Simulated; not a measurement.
# BiP, PBE: a self-consistent calculation at fixed positions

Program: an electronic-structure code (development build), plane waves with its own PAW datasets. The system is an isolated atom, molecule or cluster in a periodic box.

## Input

Lengths are in Å, energies in eV and positions fractional. Keys for the starting density, mixing and convergence are left out.

```yaml
crystal:
  lattice:
    - [6.818534, 0.0, 0.0]
    - [0.0, 8.672955, 0.0]
    - [0.0, 0.0, 10.679309]
  atoms:
    - { symbol: Bi, position: [0.728384, 0.184811, 0.587208] }
    - { symbol: P, position: [0.874327, 0.164966, 0.80972] }
kpoints:
  mp_grid: { grid: [1, 1, 1], shift: [0.0, 0.0, 0.0] }
magnetization:
  spin_polarized: false
scf:
  occupations: { method: fermi_dirac }
  lower_state_search: "off"
hamiltonian:
  pseudopotentials: { kind: paw }
  xc: pbe
basis:
  ecutwfc: 420
```

## Result

- Free energy: -13149.1268 eV per cell, -6574.5634 eV per atom (its zero depends on the PAW datasets)
- Energy extrapolated to zero smearing: -13149.1262 eV per cell
- Valence electrons: 20
- k-points at the start of the run: 1
- Spin: not polarised

Electrons near each atom are the smooth valence density's integral over a sphere (radii in Å: Bi 1.40, P 1.39). The spheres may overlap, only waves up to 11 Å⁻¹ are summed, and the values aren't ionic charges.

| Atom | Electrons |
|---|---|
| Bi 1 | 12.71 |
| P 2 | 3.96 |

Long-wave Fourier components of the smooth valence density, as its integral over the cell times exp(-iG·r), in electrons:

| h k l | d, Å | Re | Im |
|---|---|---|---|
| 0 0 1 | 10.679 | -10.2 | 11.7 |
| 0 1 0 | 8.673 | 7.69 | -16.3 |
| 1 0 0 | 6.819 | 1.20 | 15.7 |
| 0 1 1 | 6.732 | 5.85 | 13.4 |
| 0 1 -1 | 6.732 | -13.1 | 4.11 |
| 1 0 1 | 5.747 | -6.55 | -7.66 |
| 1 0 -1 | 5.747 | 11.2 | -11.0 |
| 1 1 0 | 5.360 | 13.7 | 5.27 |
| 1 -1 0 | 5.360 | -12.4 | 6.73 |
| 0 0 2 | 5.340 | 2.59 | -8.12 |
| 1 1 1 | 4.791 | -9.36 | 2.80 |
| 1 1 -1 | 4.791 | -4.77 | -13.3 |
| 1 -1 1 | 4.791 | 4.30 | -7.94 |
| 1 -1 -1 | 4.791 | 13.5 | 4.99 |

This state isn't known to be the ground state.
